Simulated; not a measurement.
# Ca4Ni4Pb2, HSE06: a self-consistent calculation at fixed positions

Program: an electronic-structure code (development build), plane waves with its own PAW datasets. The cell is a known structure type with other elements put in, then strained and with its atoms displaced. It was generated, and needn't be a real material.

## Input

Lengths are in Å, energies in eV and positions fractional. Keys for the starting density, mixing and convergence are left out.

```yaml
crystal:
  lattice:
    - [7.664044, -0.029863, 0.050369]
    - [-0.029863, 7.612599, -0.000412]
    - [0.023971, -0.000196, 3.627121]
  atoms:
    - { symbol: Ca, position: [0.138785, 0.679218, 0.472648] }
    - { symbol: Ca, position: [0.263697, 0.201293, 0.487705] }
    - { symbol: Ca, position: [0.848413, 0.383627, 0.539183] }
    - { symbol: Ca, position: [0.665508, 0.854121, 0.399245] }
    - { symbol: Ni, position: [0.604989, 0.098724, 0.98473] }
    - { symbol: Ni, position: [0.887585, 0.62591, 0.983683] }
    - { symbol: Ni, position: [0.377408, 0.880447, 0.019559] }
    - { symbol: Ni, position: [0.115596, 0.415152, 0.016086] }
    - { symbol: Pb, position: [0.028863, 0.05256, 0.976629] }
    - { symbol: Pb, position: [0.499834, 0.513376, 0.02751] }
kpoints:
  mp_grid: { grid: [1, 2, 3], shift: [0, 0, 0] }
magnetization:
  spin_polarized: false
scf:
  occupations: { method: gaussian, width: 0.0988 }
hamiltonian:
  pseudopotentials: { kind: paw }
  xc: hse06
basis:
  ecutwfc: 420
```

## Result

The hybrid ran on the mesh above. Its free energy and density were then corrected to a 3×3×5 mesh, by adding the change that a PBE run showed between the two meshes.

- Free energy: -54440.4411 eV per cell, -5444.0441 eV per atom (its zero depends on the PAW datasets)
- Valence electrons: 140
- k-points at the start of the run: 4
- Spin: not polarised

Electrons near each atom are the smooth valence density's integral over a sphere (radii in Å: Ca 1.40, Ni 1.38, Pb 1.40). The spheres may overlap, only waves up to 11 Å⁻¹ are summed, and the values aren't ionic charges.

| Atom | Electrons |
|---|---|
| Ca 1 | 8.63 |
| Ca 2 | 8.65 |
| Ca 3 | 8.65 |
| Ca 4 | 8.60 |
| Ni 5 | 17.46 |
| Ni 6 | 17.72 |
| Ni 7 | 17.51 |
| Ni 8 | 17.78 |
| Pb 9 | 12.15 |
| Pb 10 | 12.05 |

Long-wave Fourier components of the smooth valence density, as its integral over the cell times exp(-iG·r), in electrons:

| h k l | d, Å | Re | Im |
|---|---|---|---|
| 1 0 0 | 7.663 | 5.40 | -4.72 |
| 0 1 0 | 7.612 | -3.31 | 2.89 |
| 1 -1 0 | 5.422 | -22.0 | 2.84 |
| 1 1 0 | 5.380 | -28.6 | -4.02 |
| 2 0 0 | 3.832 | 13.3 | -7.89 |
| 0 2 0 | 3.806 | 19.0 | -4.31 |
| 0 0 1 | 3.627 | 52.5 | -4.50 |
| 2 -1 0 | 3.433 | 19.3 | -7.14 |
| 1 -2 0 | 3.420 | -19.9 | 10.6 |
| 2 1 0 | 3.412 | -24.3 | -5.15 |
| 1 2 0 | 3.398 | 16.0 | -3.57 |
| 1 0 1 | 3.295 | -7.39 | 3.61 |
| 0 1 -1 | 3.274 | -3.60 | 3.10 |
| 0 1 1 | 3.274 | 6.39 | 2.38 |

This state isn't known to be the ground state.
